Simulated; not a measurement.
# Ba3Ag3Na3, PBE: a self-consistent calculation at fixed positions

Program: an electronic-structure code (development build), plane waves with its own PAW datasets. The cell is disordered. It was generated, and needn't be a real material.

## Input

Lengths are in Å, energies in eV and positions fractional. Keys for the starting density, mixing and convergence are left out.

```yaml
crystal:
  lattice:
    - [6.304871, -0.123627, 0.985424]
    - [0.062912, 7.070928, 0.591942]
    - [-0.97003, -0.776569, 6.967718]
  atoms:
    - { symbol: Ba, position: [0.619247, 0.603199, 0.037686] }
    - { symbol: Ba, position: [0.193765, 0.74604, 0.703351] }
    - { symbol: Ba, position: [0.17616, 0.358651, 0.324441] }
    - { symbol: Ag, position: [0.807479, 0.08868, 0.111121] }
    - { symbol: Na, position: [0.715649, 0.537381, 0.551598] }
    - { symbol: Na, position: [0.84083, 0.109714, 0.621253] }
    - { symbol: Na, position: [0.394933, 0.157899, 0.910206] }
    - { symbol: Ag, position: [0.127392, 0.801129, 0.17382] }
    - { symbol: Ag, position: [0.476701, 0.974899, 0.37721] }
kpoints:
  mp_grid: { grid: [3, 3, 3], shift: [0.0, 0.5, 0.0] }
magnetization:
  spin_polarized: false
scf:
  occupations: { method: fermi_dirac }
  lower_state_search: "off"
hamiltonian:
  pseudopotentials: { kind: paw }
  xc: pbe
basis:
  ecutwfc: 420
```

## Result

- Free energy: -45078.8680 eV per cell, -5008.7631 eV per atom (its zero depends on the PAW datasets)
- Energy extrapolated to zero smearing: -45078.7545 eV per cell
- Valence electrons: 114
- k-points at the start of the run: 14
- Spin: not polarised

Electrons near each atom are the smooth valence density's integral over a sphere (radii in Å: Ba 1.40, Ag 1.40, Na 1.40). The spheres may overlap, only waves up to 11 Å⁻¹ are summed, and the values aren't ionic charges.

| Atom | Electrons |
|---|---|
| Ba 1 | 7.35 |
| Ba 2 | 7.37 |
| Ba 3 | 7.37 |
| Ag 4 | 17.94 |
| Na 5 | 8.33 |
| Na 6 | 8.25 |
| Na 7 | 8.28 |
| Ag 8 | 17.98 |
| Ag 9 | 17.97 |

Long-wave Fourier components of the smooth valence density, as its integral over the cell times exp(-iG·r), in electrons:

| h k l | d, Å | Re | Im |
|---|---|---|---|
| 0 1 0 | 7.093 | 29.3 | 6.34 |
| 0 0 1 | 7.074 | 3.92 | -27.7 |
| 1 0 0 | 6.381 | -2.32 | 2.49 |
| 0 1 -1 | 5.082 | -1.95 | 15.2 |
| 0 1 1 | 4.939 | 11.6 | -16.9 |
| 1 0 1 | 4.783 | 3.24 | -2.58 |
| 1 1 0 | 4.751 | 12.5 | 6.64 |
| 1 -1 0 | 4.737 | -20.7 | -2.28 |
| 1 0 -1 | 4.694 | 13.2 | 2.83 |
| 1 -1 1 | 3.998 | 13.1 | 9.28 |
| 1 1 -1 | 3.953 | 10.4 | 14.5 |
| 1 1 1 | 3.935 | 22.4 | 14.7 |
| 1 -1 -1 | 3.877 | 4.41 | -13.7 |
| 0 2 0 | 3.546 | 8.84 | -16.6 |

This state isn't known to be the ground state.
